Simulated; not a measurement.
# F6Na2Ni2, a composed functional +U: a self-consistent calculation at fixed positions

Program: an electronic-structure code (development build), plane waves with its own PAW datasets. The cell is a slab in vacuum. It was generated, and needn't be a real material.

## Input

Lengths are in Å, energies in eV and positions fractional. Keys for the starting density, mixing and convergence are left out.

```yaml
crystal:
  lattice:
    - [5.164704, 0.0, 0.0]
    - [0.941532, -2.896025, 0.0]
    - [0.0, 0.0, 17.394394]
  atoms:
    - { symbol: F, position: [0.167885, 0.909361, 0.094587] }
    - { symbol: F, position: [0.821183, 0.032551, 0.302845] }
    - { symbol: F, position: [0.740198, 0.651908, 0.170375] }
    - { symbol: F, position: [0.215243, 0.401331, 0.37773] }
    - { symbol: F, position: [0.246945, 0.39373, 0.21634] }
    - { symbol: F, position: [0.762705, 0.641446, 0.015155] }
    - { symbol: Na, position: [0.473633, 0.268412, 0.094045] }
    - { symbol: Na, position: [0.516718, 0.745513, 0.288878] }
    - { symbol: Ni, position: [0.992733, 0.015289, 0.198387], spin: 1.0 }
    - { symbol: Ni, position: [0.993878, 0.031768, 0.406257], spin: -1.0 }
kpoints:
  mp_grid: { grid: [4, 6, 1], shift: [0.5, 0.0, 0.0] }
magnetization:
  spin_polarized: true
scf:
  occupations: { method: fermi_dirac }
  lower_state_search: "off"
hamiltonian:
  pseudopotentials: { kind: paw }
  xc:
    exchange: { pbe: { weight: 1.0, kappa: 1.294, mu: 0.2778 } }
    correlation: pbe
  hubbard:
    projectors: all-electron-ortho-atomic
    sites: [{ species: Ni, l: d, u_eff: 4.01 }]
basis:
  ecutwfc: 420
```

## Result

- Free energy: -19622.3716 eV per cell, -1962.2372 eV per atom (its zero depends on the PAW datasets)
- Valence electrons: 96
- Spin: collinear
- Total spin moment of the cell: about 1.5 μB

Electrons near each atom are the smooth valence density's integral over a sphere (radii in Å: F 0.96, Na 1.40, Ni 1.38). The spheres may overlap, only waves up to 11 Å⁻¹ are summed, and the values aren't ionic charges. The spin moments are the program's own, from other spheres that don't overlap.

| Atom | Electrons | Spin moment, μB |
|---|---|---|
| F 1 | 6.69 | 0.16 |
| F 2 | 6.77 | 0.00 |
| F 3 | 6.76 | 0.07 |
| F 4 | 6.73 | -0.05 |
| F 5 | 6.78 | 0.07 |
| F 6 | 6.43 | 0.62 |
| Na 7 | 8.48 | 0.00 |
| Na 8 | 8.52 | 0.00 |
| Ni 9 | 17.64 | 1.70 |
| Ni 10 | 17.42 | -1.17 |

Long-wave Fourier components of the smooth valence density, as the integral over the cell of the density times exp(-iG·r), in electrons:

| h k l | d, Å | Re | Im |
|---|---|---|---|
| 0 0 1 | 17.394 | 6.51 | -69.1 |
| 0 0 2 | 8.697 | -17.2 | -3.51 |
| 0 0 3 | 5.798 | -2.04 | -12.6 |
| 1 0 0 | 4.912 | 23.9 | 1.13 |
| 1 0 1 | 4.727 | -12.4 | -12.6 |
| 1 0 -1 | 4.727 | -10.4 | 21.5 |
| 0 0 4 | 4.349 | -9.94 | 12.2 |
| 1 0 2 | 4.277 | -3.05 | 8.94 |
| 1 0 -2 | 4.277 | -2.49 | -8.46 |
| 1 0 3 | 3.748 | -17.2 | -1.78 |
| 1 0 -3 | 3.748 | -1.26 | 12.5 |
| 0 0 5 | 3.479 | 21.4 | -3.37 |
| 1 0 4 | 3.256 | -5.25 | 39.5 |
| 1 0 -4 | 3.256 | -9.11 | -18.5 |

This state isn't known to be the ground state.
